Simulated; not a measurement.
# TeSe3CrNb2, a composed functional: a self-consistent calculation at fixed positions

Program: an electronic-structure code (development build), plane waves with its own PAW datasets. The cell is a crystal's, with a point defect. It was generated, and needn't be a real material.

## Input

Lengths are in Å, energies in eV and positions fractional. Keys for the starting density, mixing and convergence are left out.

```yaml
crystal:
  lattice:
    - [-0.009312, 3.65428, -0.003388]
    - [4.135031, -1.84312, 5.758442]
    - [3.155785, -0.002786, -5.753526]
  atoms:
    - { symbol: Te, position: [0.601453, 0.265963, 0.957936] }
    - { symbol: Se, position: [0.376983, 0.752319, 0.031443] }
    - { symbol: Cr, position: [0.010579, 0.006599, 0.023769] }
    - { symbol: Se, position: [0.96393, 0.782672, 0.526324] }
    - { symbol: Se, position: [0.073926, 0.200491, 0.428757] }
    - { symbol: Nb, position: [0.26701, 0.524296, 0.324575] }
    - { symbol: Nb, position: [0.745601, 0.48721, 0.667865] }
kpoints:
  mp_grid: { grid: [5, 3, 3], shift: [0.5, 0.0, 0.0] }
magnetization:
  spin_polarized: false
scf:
  occupations: { method: fermi_dirac }
  lower_state_search: "off"
hamiltonian:
  pseudopotentials: { kind: paw }
  xc: { exchange: { slater: 0.26, pbe: 0.74 }, correlation: pbe }
basis:
  ecutwfc: 420
```

## Result

- Free energy: -35618.9945 eV per cell, -5088.4278 eV per atom (its zero depends on the PAW datasets)
- Energy extrapolated to zero smearing: -35618.8688 eV per cell
- Valence electrons: 104
- k-points at the start of the run: 23
- Spin: not polarised

Electrons near each atom are the smooth valence density's integral over a sphere (radii in Å: Te 1.40, Se 1.40, Cr 1.40, Nb 1.40). The spheres may overlap, only waves up to 11 Å⁻¹ are summed, and the values aren't ionic charges.

| Atom | Electrons |
|---|---|
| Te 1 | 14.20 |
| Se 2 | 15.00 |
| Cr 3 | 13.23 |
| Se 4 | 15.22 |
| Se 5 | 15.14 |
| Nb 6 | 11.40 |
| Nb 7 | 11.21 |

Long-wave Fourier components of the smooth valence density, as its integral over the cell times exp(-iG·r), in electrons:

| h k l | d, Å | Re | Im |
|---|---|---|---|
| 0 1 0 | 6.390 | -3.05 | 1.29 |
| 0 0 1 | 5.918 | 2.25 | -5.19 |
| 0 1 -1 | 5.755 | 14.1 | 2.04 |
| 0 1 1 | 3.630 | 11.2 | -3.49 |
| 1 -1 0 | 3.518 | 8.89 | -3.28 |
| 0 2 -1 | 3.518 | 8.16 | 3.05 |
| 1 0 0 | 3.508 | 14.3 | -5.32 |
| 0 1 -2 | 3.279 | 0.96 | 6.09 |
| 0 2 0 | 3.195 | -16.9 | -1.61 |
| 1 0 -1 | 3.193 | -7.10 | 3.03 |
| 1 -1 1 | 3.191 | 7.00 | -1.39 |
| 0 0 2 | 2.959 | 36.4 | 2.31 |
| 1 -1 -1 | 2.881 | -33.0 | 6.16 |
| 0 2 -2 | 2.877 | -37.5 | 8.95 |

This state isn't known to be the ground state.
